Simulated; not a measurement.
# V2O8BaRh2, r2SCAN: a self-consistent calculation at fixed positions

Program: an electronic-structure code (development build), plane waves with its own PAW datasets. The cell is a known structure type with other elements put in, then strained and with its atoms displaced. It was generated, and needn't be a real material.

## Input

Lengths are in Å, energies in eV and positions fractional. Keys for the starting density, mixing and convergence are left out.

```yaml
crystal:
  lattice:
    - [2.650925, 4.532935, 0.016881]
    - [-2.635962, 4.524297, 0.002072]
    - [0.016945, -3.002874, 7.612891]
  atoms:
    - { symbol: V, position: [0.428307, 0.426108, 0.284136] }
    - { symbol: V, position: [0.584032, 0.567706, 0.722312] }
    - { symbol: O, position: [0.344517, 0.334675, 0.048417] }
    - { symbol: O, position: [0.674224, 0.624507, 0.974216] }
    - { symbol: Ba, position: [0.984696, 0.018486, 0.016381] }
    - { symbol: O, position: [0.876043, 0.561256, 0.668375] }
    - { symbol: O, position: [0.208083, 0.89217, 0.654423] }
    - { symbol: O, position: [0.561024, 0.214235, 0.664683] }
    - { symbol: O, position: [0.089813, 0.467891, 0.338545] }
    - { symbol: O, position: [0.779996, 0.171759, 0.337166] }
    - { symbol: O, position: [0.451417, 0.772236, 0.330189] }
    - { symbol: Rh, position: [0.194617, 0.153421, 0.518394] }
    - { symbol: Rh, position: [0.826749, 0.817121, 0.481315] }
kpoints:
  mp_grid: { grid: [4, 4, 3], shift: [0.5, 0.0, 0.0] }
magnetization:
  spin_polarized: false
scf:
  occupations: { method: fermi_dirac, width: 0.1495 }
  lower_state_search: "off"
hamiltonian:
  pseudopotentials: { kind: paw }
  xc: r2scan
basis:
  ecutwfc: 500
```

## Result

- Free energy: -29181.6306 eV per cell, -2244.7408 eV per atom (its zero depends on the PAW datasets)
- Energy extrapolated to zero smearing: -29181.4573 eV per cell
- Valence electrons: 118
- k-points at the start of the run: 24
- Spin: not polarised

Electrons near each atom are the smooth valence density's integral over a sphere (radii in Å: V 1.40, O 0.95, Ba 1.40, Rh 1.40). The spheres may overlap, only waves up to 11 Å⁻¹ are summed, and the values aren't ionic charges.

| Atom | Electrons |
|---|---|
| V 1 | 14.05 |
| V 2 | 13.48 |
| O 3 | 5.59 |
| O 4 | 5.53 |
| Ba 5 | 7.27 |
| O 6 | 5.72 |
| O 7 | 5.67 |
| O 8 | 5.70 |
| O 9 | 5.72 |
| O 10 | 5.76 |
| O 11 | 5.71 |
| Rh 12 | 16.24 |
| Rh 13 | 16.26 |

Long-wave Fourier components of the smooth valence density, as its integral over the cell times exp(-iG·r), in electrons:

| h k l | d, Å | Re | Im |
|---|---|---|---|
| 0 0 1 | 7.619 | -33.9 | -1.72 |
| 1 0 0 | 4.490 | -6.11 | 2.27 |
| 0 1 0 | 4.469 | -7.52 | -1.00 |
| 1 1 -1 | 4.439 | -4.29 | 1.59 |
| 0 1 -1 | 4.239 | -1.67 | -3.42 |
| 1 0 -1 | 4.235 | 0.88 | 1.38 |
| 1 1 0 | 4.216 | -1.22 | -2.68 |
| 0 0 2 | 3.809 | 6.57 | -1.72 |
| 1 0 1 | 3.582 | -15.3 | 1.25 |
| 0 1 1 | 3.559 | -16.9 | -0.41 |
| 1 1 -2 | 3.542 | -18.0 | -0.42 |
| 0 1 -2 | 3.233 | 29.1 | 4.26 |
| 1 1 1 | 3.224 | 27.1 | -0.63 |
| 1 0 -2 | 3.221 | 28.1 | -1.37 |

This state isn't known to be the ground state.
